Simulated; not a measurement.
# Mn2Se2, a composed functional +U: a self-consistent calculation at fixed positions

Program: an electronic-structure code (development build), plane waves with its own PAW datasets. The cell matches entry 9008872 of the Crystallography Open Database, at 0.994 times its volume per atom.

## Input

Lengths are in Å, energies in eV and positions fractional. Keys for the starting density, mixing and convergence are left out.

```yaml
crystal:
  lattice:
    - [4.11104087, 0.0, 0.0]
    - [-2.05552043, 3.56026117, 0.0]
    - [0.0, 0.0, 6.70538705]
  atoms:
    - { symbol: Mn, position: [0.33333, 0.66667, 0.0] }
    - { symbol: Mn, position: [0.66666, 0.33333, 0.5] }
    - { symbol: Se, position: [0.33333, 0.66667, 0.385] }
    - { symbol: Se, position: [0.66666, 0.33333, 0.885] }
kpoints:
  mp_grid: { grid: [5, 5, 3], shift: [0.0, 0.0, 0.0] }
magnetization:
  spin_polarized: false
scf:
  occupations: { method: gaussian, width: 0.0107 }
  lower_state_search: "off"
hamiltonian:
  pseudopotentials: { kind: paw }
  xc: { exchange: { slater: 0.79, rpbe: 0.21 }, correlation: pbe }
  hubbard:
    projectors: all-electron-ortho-atomic
    sites: [{ species: Mn, l: d, u_eff: 5.72 }]
basis:
  ecutwfc: 420
```

## Result

- Free energy: -18398.3325 eV per cell, -4599.5831 eV per atom (its zero depends on the PAW datasets)
- Energy extrapolated to zero smearing: -18398.3320 eV per cell
- Valence electrons: 62
- k-points at the start of the run: 10
- Spin: not polarised

Electrons near each atom are the smooth valence density's integral over a sphere (radii in Å: Mn 1.40, Se 1.40). The spheres may overlap, only waves up to 11 Å⁻¹ are summed, and the values aren't ionic charges.

| Atom | Electrons |
|---|---|
| Mn 1 | 14.16 |
| Mn 2 | 14.16 |
| Se 3 | 15.05 |
| Se 4 | 15.05 |

Eigenvalues of the Hubbard occupation matrices (for one spin):

- Mn 1 3d: 0.11 0.40 0.40 0.98 0.98
- Mn 2 3d: 0.11 0.40 0.40 0.98 0.98

Long-wave Fourier components of the smooth valence density, as its integral over the cell times exp(-iG·r), in electrons:

| h k l | d, Å | Re | Im |
|---|---|---|---|
| 1 0 0 | 3.560 | -23.3 | 0.00 |
| 0 1 0 | 3.560 | -23.3 | 0.00 |
| 1 -1 0 | 3.560 | -23.3 | 0.00 |
| 0 0 2 | 3.353 | 24.9 | 23.0 |
| 0 1 1 | 3.144 | 12.8 | 3.84 |
| 0 1 -1 | 3.144 | -12.8 | 3.84 |
| 1 0 1 | 3.144 | -12.8 | -3.84 |
| 1 0 -1 | 3.144 | 12.8 | -3.84 |
| 1 -1 1 | 3.144 | 12.8 | 3.84 |
| 1 -1 -1 | 3.144 | -12.8 | 3.84 |
| 0 1 2 | 2.441 | -10.2 | -9.19 |
| 0 1 -2 | 2.441 | -10.2 | 9.19 |
| 1 0 2 | 2.441 | -10.2 | -9.19 |
| 1 0 -2 | 2.441 | -10.2 | 9.19 |

A later search on this cell and these settings reached a lower state, so the state above isn't the ground state.
